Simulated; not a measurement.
# LiSi2Au, PBE: a self-consistent calculation at fixed positions

Program: an electronic-structure code (development build), plane waves with its own PAW datasets. The cell is a known structure type with other elements put in, then strained and with its atoms displaced. It was generated, and needn't be a real material.

## Input

Lengths are in Å, energies in eV and positions fractional. Keys for the starting density, mixing and convergence are left out.

```yaml
crystal:
  lattice:
    - [-0.050689, 2.958959, 2.952277]
    - [2.93217, -0.053134, 2.954722]
    - [2.923743, 2.952977, -0.044707]
  atoms:
    - { symbol: Li, position: [0.9976, 0.99138, 0.951231] }
    - { symbol: Si, position: [0.270075, 0.265781, 0.258648] }
    - { symbol: Si, position: [0.691587, 0.772836, 0.723093] }
    - { symbol: Au, position: [0.501226, 0.516852, 0.493573] }
kpoints:
  mp_grid: { grid: [5, 5, 5], shift: [0.0, 0.0, 0.5] }
magnetization:
  spin_polarized: false
scf:
  occupations: { method: fermi_dirac }
  lower_state_search: "off"
hamiltonian:
  pseudopotentials: { kind: paw }
  xc: pbe
basis:
  ecutwfc: 420
```

## Result

- Free energy: -14624.0015 eV per cell, -3656.0004 eV per atom (its zero depends on the PAW datasets)
- Energy extrapolated to zero smearing: -14623.9819 eV per cell
- Valence electrons: 30
- k-points at the start of the run: 63
- Spin: not polarised

Electrons near each atom are the smooth valence density's integral over a sphere (radii in Å: Li 1.40, Si 1.40, Au 1.40). The spheres may overlap, only waves up to 11 Å⁻¹ are summed, and the values aren't ionic charges.

| Atom | Electrons |
|---|---|
| Li 1 | 3.37 |
| Si 2 | 3.61 |
| Si 3 | 3.70 |
| Au 4 | 18.33 |

Long-wave Fourier components of the smooth valence density, as its integral over the cell times exp(-iG·r), in electrons:

| h k l | d, Å | Re | Im |
|---|---|---|---|
| 0 1 0 | 3.454 | -10.9 | 1.50 |
| 1 0 0 | 3.451 | -11.7 | 0.04 |
| 0 0 1 | 3.441 | -11.4 | 0.09 |
| 1 1 1 | 3.373 | -9.99 | 1.75 |
| 1 0 1 | 2.982 | 11.4 | 0.62 |
| 1 1 0 | 2.975 | 11.3 | -1.18 |
| 0 1 1 | 2.953 | 11.1 | 0.06 |
| 0 1 -1 | 2.123 | 9.38 | -1.55 |
| 1 -1 0 | 2.119 | 9.42 | 0.75 |
| 1 0 -1 | 2.111 | 9.30 | -0.79 |
| 2 1 1 | 2.090 | 8.98 | -0.04 |
| 1 2 1 | 2.081 | 8.87 | -0.72 |
| 1 1 2 | 2.077 | 8.73 | 0.70 |
| 1 -1 1 | 1.812 | -4.32 | -0.37 |

This state isn't known to be the ground state.
